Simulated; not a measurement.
# YbC2, r2SCAN: a self-consistent calculation at fixed positions

Program: an electronic-structure code (development build), plane waves with its own PAW datasets. The cell is a known structure type with other elements put in, then strained and with its atoms displaced. It was generated, and needn't be a real material.

## Input

Lengths are in Å, energies in eV and positions fractional. Keys for the starting density, mixing and convergence are left out.

```yaml
crystal:
  lattice:
    - [0.017617, 3.736567, -0.025537]
    - [3.677283, 0.017617, 0.020476]
    - [1.830338, 1.898435, -3.061928]
  atoms:
    - { symbol: Yb, position: [0.967721, 0.076579, 0.997482] }
    - { symbol: C, position: [0.403658, 0.406831, 0.208003] }
    - { symbol: C, position: [0.630438, 0.628122, 0.743295] }
kpoints:
  mp_grid: { grid: [6, 6, 6], shift: [0.5, 0.0, 0.0] }
magnetization:
  spin_polarized: false
scf:
  occupations: { method: fermi_dirac }
  lower_state_search: standard
hamiltonian:
  pseudopotentials: { kind: paw }
  xc: r2scan
basis:
  ecutwfc: 500
```

## Result

- Free energy: -14309.2260 eV per cell, -4769.7420 eV per atom (its zero depends on the PAW datasets)
- Energy extrapolated to zero smearing: -14309.1695 eV per cell
- Valence electrons: 32
- k-points at the start of the run: 108
- Spin: not polarised

Electrons near each atom are the smooth valence density's integral over a sphere (radii in Å: Yb 1.40, C 1.06). The spheres may overlap, only waves up to 11 Å⁻¹ are summed, and the values aren't ionic charges.

| Atom | Electrons |
|---|---|
| Yb 1 | 22.13 |
| C 2 | 3.97 |
| C 3 | 3.98 |

Long-wave Fourier components of the smooth valence density, as its integral over the cell times exp(-iG·r), in electrons:

| h k l | d, Å | Re | Im |
|---|---|---|---|
| 1 0 1 | 3.208 | 13.0 | 3.54 |
| 1 0 0 | 3.169 | 12.9 | 3.83 |
| 0 1 0 | 3.167 | 11.2 | -7.45 |
| 0 1 1 | 3.136 | 11.5 | -7.74 |
| 0 0 1 | 3.059 | 16.9 | 0.31 |
| 1 1 1 | 2.633 | 18.7 | -4.19 |
| 1 -1 0 | 2.608 | 15.7 | 9.47 |
| 1 -1 1 | 2.002 | 9.31 | 7.71 |
| 1 1 2 | 1.998 | 11.6 | -2.89 |
| 1 1 0 | 1.994 | 11.7 | -3.33 |
| 1 -1 -1 | 1.968 | 9.33 | 7.21 |
| 2 0 1 | 1.868 | 12.0 | 4.36 |
| 0 2 1 | 1.839 | 8.24 | -8.86 |
| 1 0 2 | 1.801 | 11.1 | 2.64 |

This state isn't known to be the ground state.
